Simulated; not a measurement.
# S4K2Na2, HSE06: a self-consistent calculation at fixed positions

Program: an electronic-structure code (development build), plane waves with its own PAW datasets. The cell is a known structure type with other elements put in, at an estimated volume. It was generated, and needn't be a real material.

## Input

Lengths are in Å, energies in eV and positions fractional. Keys for the starting density, mixing and convergence are left out.

```yaml
crystal:
  lattice:
    - [1.802389, 3.121828, 0.0]
    - [-1.802389, 3.121828, 0.0]
    - [0.0, 0.0, 15.550026]
  atoms:
    - { symbol: S, position: [0.3333, 0.3334, 0.142] }
    - { symbol: S, position: [0.6666, 0.6667, 0.642] }
    - { symbol: S, position: [0.3333, 0.3334, 0.358] }
    - { symbol: S, position: [0.6667, 0.6667, 0.858] }
    - { symbol: K, position: [0.0, 0.0, 0.25] }
    - { symbol: K, position: [0.0, 0.0, 0.75] }
    - { symbol: Na, position: [0.0, 0.0, 0.0] }
    - { symbol: Na, position: [0.0, 0.0, 0.5] }
kpoints:
  mp_grid: { grid: [4, 4, 1], shift: [0, 0, 0] }
magnetization:
  spin_polarized: false
scf:
  occupations: { method: fermi_dirac }
hamiltonian:
  pseudopotentials: { kind: paw }
  xc: hse06
basis:
  ecutwfc: 420
```

## Result

The hybrid ran on the mesh above. Its free energy and density were then corrected to a 6×6×2 mesh, by adding the change that a PBE run showed between the two meshes.

- Free energy: -9658.8485 eV per cell, -1207.3561 eV per atom (its zero depends on the PAW datasets)
- Valence electrons: 60
- k-points at the start of the run: 7
- Spin: not polarised

Electrons near each atom are the smooth valence density's integral over a sphere (radii in Å: S 1.32, K 1.40, Na 1.40). The spheres may overlap, only waves up to 11 Å⁻¹ are summed, and the values aren't ionic charges.

| Atom | Electrons |
|---|---|
| S 1 | 5.12 |
| S 2 | 5.12 |
| S 3 | 5.12 |
| S 4 | 5.12 |
| K 5 | 8.19 |
| K 6 | 8.19 |
| Na 7 | 8.21 |
| Na 8 | 8.21 |

Long-wave Fourier components of the smooth valence density, as its integral over the cell times exp(-iG·r), in electrons:

| h k l | d, Å | Re | Im |
|---|---|---|---|
| 0 0 2 | 7.775 | -3.87 | 0.00 |
| 0 0 4 | 3.888 | 13.3 | 0.00 |
| 0 1 0 | 3.122 | 18.4 | 0.00 |
| 1 1 0 | 3.122 | 18.4 | 0.00 |
| 1 0 0 | 3.122 | 18.4 | 0.00 |
| 0 1 1 | 3.061 | -7.40 | 0.00 |
| 0 1 -1 | 3.061 | 7.40 | 0.00 |
| 1 1 1 | 3.061 | 7.40 | 0.00 |
| 1 1 -1 | 3.061 | -7.40 | 0.00 |
| 1 0 1 | 3.061 | -7.40 | 0.00 |
| 1 0 -1 | 3.061 | 7.40 | 0.00 |
| 0 1 2 | 2.897 | 4.34 | 0.00 |
| 0 1 -2 | 2.897 | 4.34 | 0.00 |
| 1 0 2 | 2.897 | 4.34 | 0.00 |

This state isn't known to be the ground state.
